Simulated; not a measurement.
# LiEr3Co2, PBE +U: a self-consistent calculation at fixed positions

Program: an electronic-structure code (development build), plane waves with its own PAW datasets. The cell is a known structure type with other elements put in, at an estimated volume. It was generated, and needn't be a real material.

## Input

Lengths are in Å, energies in eV and positions fractional. Keys for the starting density, mixing and convergence are left out.

```yaml
crystal:
  lattice:
    - [3.58254839, 0.0, 0.0]
    - [-1.7912737, 3.10257818, 0.0]
    - [0.0, 0.0, 9.14508013]
  atoms:
    - { symbol: Li, position: [0.0, 0.0, 0.5] }
    - { symbol: Er, position: [0.33333, 0.66667, 0.665], spin: 3.0 }
    - { symbol: Er, position: [0.66667, 0.33333, 0.335], spin: -3.0 }
    - { symbol: Er, position: [0.0, 0.0, 0.0], spin: 3.0 }
    - { symbol: Co, position: [0.33333, 0.66667, 0.1647], spin: -3.0 }
    - { symbol: Co, position: [0.66667, 0.33333, 0.8353], spin: 3.0 }
kpoints:
  mp_grid: { grid: [6, 6, 2], shift: [0.0, 0.0, 0.0] }
magnetization:
  spin_polarized: true
scf:
  occupations: { method: fermi_dirac }
hamiltonian:
  pseudopotentials: { kind: paw }
  xc: pbe
  hubbard:
    projectors: all-electron-ortho-atomic
    sites:
      - { species: Co, l: d, u_eff: 2.92 }
      - { species: Er, l: f, u_eff: 2.29 }
basis:
  ecutwfc: 420
```

## Result

- Free energy: -46709.4888 eV per cell, -7784.9148 eV per atom (its zero depends on the PAW datasets)
- Energy extrapolated to zero smearing: -46709.3734 eV per cell
- Valence electrons: 103
- k-points at the start of the run: 40 (the crystal's symmetry wasn't imposed)
- Spin: collinear
- Total spin moment of the cell: about 3.0 μB

Electrons near each atom are the smooth valence density's integral over a sphere (radii in Å: Li 1.40, Er 1.40, Co 1.39). The spheres may overlap, only waves up to 11 Å⁻¹ are summed, and the values aren't ionic charges. The spin moments are the program's own, from other spheres that don't overlap.

| Atom | Electrons | Spin moment, μB |
|---|---|---|
| Li 1 | 3.30 | -0.01 |
| Er 2 | 20.21 | 2.76 |
| Er 3 | 20.21 | -2.80 |
| Er 4 | 20.31 | 2.85 |
| Co 5 | 16.97 | 0.36 |
| Co 6 | 16.98 | -0.03 |

Long-wave Fourier components of the smooth valence density, as its integral over the cell times exp(-iG·r), in electrons:

| h k l | d, Å | Re | Im |
|---|---|---|---|
| 0 0 1 | 9.145 | 13.6 | 0.00 |
| 0 0 2 | 4.572 | -11.3 | 0.01 |
| 1 0 0 | 3.103 | -11.1 | 0.01 |
| 0 1 0 | 3.103 | -11.1 | -0.01 |
| 1 -1 0 | 3.103 | -11.1 | 0.00 |
| 0 0 3 | 3.048 | 16.2 | 0.00 |
| 1 0 1 | 2.938 | 15.8 | 0.00 |
| 1 0 -1 | 2.938 | 10.8 | 0.00 |
| 0 1 1 | 2.938 | 10.8 | 0.01 |
| 0 1 -1 | 2.938 | 15.8 | 0.00 |
| 1 -1 1 | 2.938 | 10.8 | -0.01 |
| 1 -1 -1 | 2.938 | 15.8 | 0.00 |
| 1 0 2 | 2.567 | -10.9 | 0.00 |
| 1 0 -2 | 2.567 | 63.4 | 0.00 |

This state isn't known to be the ground state. An open f shell has many self-consistent states, and a run often ends in a higher one.
